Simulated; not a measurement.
# Ga2CdSe4, r2SCAN: a self-consistent calculation at fixed positions

Program: an electronic-structure code (development build), plane waves with its own PAW datasets. The cell is a known structure type with other elements put in, at an estimated volume. It was generated, and needn't be a real material.

## Input

Lengths are in Å, energies in eV and positions fractional. Keys for the starting density, mixing and convergence are left out.

```yaml
crystal:
  lattice:
    - [0.0, 5.896087, 0.0]
    - [5.896087, 0.0, 0.0]
    - [2.948043, 2.948043, -5.326146]
  atoms:
    - { symbol: Ga, position: [0.5, 0.5, 0.0] }
    - { symbol: Ga, position: [0.75, 0.25, 0.5] }
    - { symbol: Cd, position: [0.0, 0.0, 0.0] }
    - { symbol: Se, position: [0.4, 0.41, 0.72] }
    - { symbol: Se, position: [0.59, 0.12, 0.28] }
    - { symbol: Se, position: [0.88, 0.87, 0.72] }
    - { symbol: Se, position: [0.13, 0.6, 0.28] }
kpoints:
  mp_grid: { grid: [4, 4, 4], shift: [0.0, 0.0, 0.5] }
magnetization:
  spin_polarized: false
scf:
  occupations: { method: fermi_dirac }
  lower_state_search: "off"
hamiltonian:
  pseudopotentials: { kind: paw }
  xc: r2scan
basis:
  ecutwfc: 500
```

## Result

- Free energy: -37766.4385 eV per cell, -5395.2055 eV per atom (its zero depends on the PAW datasets)
- Energy extrapolated to zero smearing: -37766.4385 eV per cell
- Valence electrons: 110
- k-points at the start of the run: 12
- Spin: not polarised

Electrons near each atom are the smooth valence density's integral over a sphere (radii in Å: Ga 1.40, Cd 1.40, Se 1.40). The spheres may overlap, only waves up to 11 Å⁻¹ are summed, and the values aren't ionic charges.

| Atom | Electrons |
|---|---|
| Ga 1 | 12.04 |
| Ga 2 | 12.10 |
| Cd 3 | 18.71 |
| Se 4 | 15.09 |
| Se 5 | 15.09 |
| Se 6 | 15.09 |
| Se 7 | 15.09 |

Long-wave Fourier components of the smooth valence density, as its integral over the cell times exp(-iG·r), in electrons:

| h k l | d, Å | Re | Im |
|---|---|---|---|
| 0 0 1 | 5.326 | 6.77 | 0.00 |
| 0 1 0 | 5.159 | 2.67 | -9.75 |
| 0 1 1 | 5.159 | 2.67 | 9.75 |
| 1 0 0 | 5.159 | 2.67 | 9.75 |
| 1 0 1 | 5.159 | 2.67 | -9.75 |
| 1 1 1 | 4.169 | 16.2 | 0.00 |
| 1 -1 0 | 4.169 | 16.2 | 0.00 |
| 1 1 0 | 3.283 | 33.0 | 44.9 |
| 1 1 2 | 3.283 | 33.0 | -44.9 |
| 1 -1 -1 | 3.283 | 33.0 | -44.9 |
| 1 -1 1 | 3.283 | 33.0 | 44.9 |
| 0 1 2 | 3.042 | 8.15 | -9.61 |
| 0 1 -1 | 3.042 | 8.15 | 9.61 |
| 1 0 2 | 3.042 | 8.15 | 9.61 |

This state isn't known to be the ground state.
